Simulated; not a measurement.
# Al4Si4Na4, r2SCAN: a self-consistent calculation at fixed positions

Program: an electronic-structure code (development build), plane waves with its own PAW datasets. The cell is a slab in vacuum. It was generated, and needn't be a real material.

## Input

Lengths are in Å, energies in eV and positions fractional. Keys for the starting density, mixing and convergence are left out.

```yaml
crystal:
  lattice:
    - [4.127936, 0.0, 0.0]
    - [0.201625, 3.951978, 0.0]
    - [0.0, 0.0, 25.118171]
  atoms:
    - { symbol: Al, position: [0.729955, 0.192704, 0.141517] }
    - { symbol: Al, position: [0.620223, 0.146284, 0.426216] }
    - { symbol: Al, position: [0.17813, 0.707924, 0.140272] }
    - { symbol: Al, position: [0.112189, 0.607957, 0.426181] }
    - { symbol: Si, position: [0.190027, 0.163111, 0.21028] }
    - { symbol: Si, position: [0.073585, 0.08191, 0.487674] }
    - { symbol: Si, position: [0.711209, 0.714472, 0.082017] }
    - { symbol: Si, position: [0.610098, 0.6129, 0.368636] }
    - { symbol: Na, position: [0.246853, 0.244608, 0.039821] }
    - { symbol: Na, position: [0.160481, 0.152368, 0.32225] }
    - { symbol: Na, position: [0.683979, 0.686878, 0.251637] }
    - { symbol: Na, position: [0.555056, 0.58563, 0.532824] }
kpoints:
  mp_grid: { grid: [5, 5, 1], shift: [0.0, 0.0, 0.0] }
magnetization:
  spin_polarized: false
scf:
  occupations: { method: methfessel_paxton, width: 0.0332 }
  lower_state_search: "off"
hamiltonian:
  pseudopotentials: { kind: paw }
  xc: r2scan
basis:
  ecutwfc: 500
```

## Result

- Free energy: -10672.5282 eV per cell, -889.3774 eV per atom (its zero depends on the PAW datasets)
- Energy extrapolated to zero smearing: -10672.5280 eV per cell
- Valence electrons: 64
- k-points at the start of the run: 13
- Spin: not polarised

Electrons near each atom are the smooth valence density's integral over a sphere (radii in Å: Al 1.40, Si 1.40, Na 1.40). The spheres may overlap, only waves up to 11 Å⁻¹ are summed, and the values aren't ionic charges.

| Atom | Electrons |
|---|---|
| Al 1 | 2.24 |
| Al 2 | 2.34 |
| Al 3 | 2.23 |
| Al 4 | 2.30 |
| Si 5 | 3.29 |
| Si 6 | 3.41 |
| Si 7 | 3.47 |
| Si 8 | 3.53 |
| Na 9 | 8.25 |
| Na 10 | 8.34 |
| Na 11 | 8.31 |
| Na 12 | 8.23 |

Long-wave Fourier components of the smooth valence density, as its integral over the cell times exp(-iG·r), in electrons:

| h k l | d, Å | Re | Im |
|---|---|---|---|
| 0 0 1 | 25.118 | -7.85 | -33.5 |
| 0 0 2 | 12.559 | 5.84 | -2.33 |
| 0 0 3 | 8.373 | -0.38 | -1.69 |
| 0 0 4 | 6.279 | 11.3 | -15.2 |
| 0 0 5 | 5.024 | -7.42 | -3.84 |
| 0 0 6 | 4.186 | 1.58 | -11.6 |
| 1 0 0 | 4.123 | -4.83 | -3.64 |
| 1 0 1 | 4.068 | 3.30 | -7.10 |
| 1 0 -1 | 4.068 | 5.35 | -3.70 |
| 0 1 0 | 3.952 | -3.89 | -2.35 |
| 1 0 2 | 3.917 | -2.73 | -1.26 |
| 1 0 -2 | 3.917 | -6.47 | -9.32 |
| 0 1 1 | 3.904 | 2.83 | -8.45 |
| 0 1 -1 | 3.904 | 4.93 | -4.40 |

This state isn't known to be the ground state.
